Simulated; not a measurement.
# S4F12, PBE: a self-consistent calculation at fixed positions

Program: an electronic-structure code (development build), plane waves with its own PAW datasets. The cell is a known structure type with other elements put in, at an estimated volume. It was generated, and needn't be a real material.

## Input

Lengths are in Å, energies in eV and positions fractional. Keys for the starting density, mixing and convergence are left out.

```yaml
crystal:
  lattice:
    - [6.673254, 0.0, 0.0]
    - [0.0, 4.369905, 0.0]
    - [3.273942, 0.0, 9.426456]
  atoms:
    - { symbol: S, position: [0.877, 0.025, 0.294] }
    - { symbol: S, position: [0.623, 0.525, 0.206] }
    - { symbol: S, position: [0.123, 0.975, 0.706] }
    - { symbol: S, position: [0.377, 0.475, 0.794] }
    - { symbol: F, position: [0.832, 0.275, 0.169] }
    - { symbol: F, position: [0.668, 0.775, 0.331] }
    - { symbol: F, position: [0.168, 0.725, 0.831] }
    - { symbol: F, position: [0.332, 0.225, 0.669] }
    - { symbol: F, position: [0.839, 0.2, 0.431] }
    - { symbol: F, position: [0.661, 0.7, 0.069] }
    - { symbol: F, position: [0.161, 0.8, 0.569] }
    - { symbol: F, position: [0.339, 0.3, 0.931] }
    - { symbol: F, position: [0.074, 0.85, 0.207] }
    - { symbol: F, position: [0.426, 0.35, 0.293] }
    - { symbol: F, position: [0.926, 0.15, 0.793] }
    - { symbol: F, position: [0.574, 0.65, 0.707] }
kpoints:
  mp_grid: { grid: [3, 4, 2], shift: [0.5, 0.0, 0.5] }
magnetization:
  spin_polarized: false
scf:
  occupations: { method: methfessel_paxton, width: 0.0887 }
  lower_state_search: "off"
hamiltonian:
  pseudopotentials: { kind: paw }
  xc: pbe
basis:
  ecutwfc: 420
```

## Result

- Free energy: -13272.8216 eV per cell, -829.5514 eV per atom (its zero depends on the PAW datasets)
- Energy extrapolated to zero smearing: -13272.8207 eV per cell
- Valence electrons: 108
- k-points at the start of the run: 9
- Spin: not polarised

Electrons near each atom are the smooth valence density's integral over a sphere (radii in Å: S 1.32, F 0.96). The spheres may overlap, only waves up to 11 Å⁻¹ are summed, and the values aren't ionic charges.

| Atom | Electrons |
|---|---|
| S 1 | 8.27 |
| S 2 | 8.27 |
| S 3 | 8.27 |
| S 4 | 8.27 |
| F 5 | 6.87 |
| F 6 | 6.87 |
| F 7 | 6.87 |
| F 8 | 6.87 |
| F 9 | 6.86 |
| F 10 | 6.86 |
| F 11 | 6.86 |
| F 12 | 6.86 |
| F 13 | 6.86 |
| F 14 | 6.86 |
| F 15 | 6.86 |
| F 16 | 6.86 |

Long-wave Fourier components of the smooth valence density, as its integral over the cell times exp(-iG·r), in electrons:

| h k l | d, Å | Re | Im |
|---|---|---|---|
| 1 0 1 | 6.278 | 26.7 | 0.00 |
| 0 0 2 | 4.713 | -31.9 | 0.00 |
| 1 0 -1 | 4.590 | -30.6 | 0.00 |
| 0 1 1 | 3.965 | -8.47 | 0.00 |
| 0 1 -1 | 3.965 | -8.47 | 0.00 |
| 1 1 0 | 3.591 | 22.9 | 0.00 |
| 1 -1 0 | 3.591 | 22.9 | 0.00 |
| 1 1 1 | 3.587 | -5.29 | 0.00 |
| 1 -1 1 | 3.587 | 5.29 | 0.00 |
| 1 0 3 | 3.273 | -3.72 | 0.00 |
| 0 1 2 | 3.204 | 7.26 | 0.00 |
| 0 1 -2 | 3.204 | -7.26 | 0.00 |
| 1 1 -1 | 3.165 | -5.03 | 0.00 |
| 1 -1 -1 | 3.165 | 5.03 | 0.00 |

This state isn't known to be the ground state.
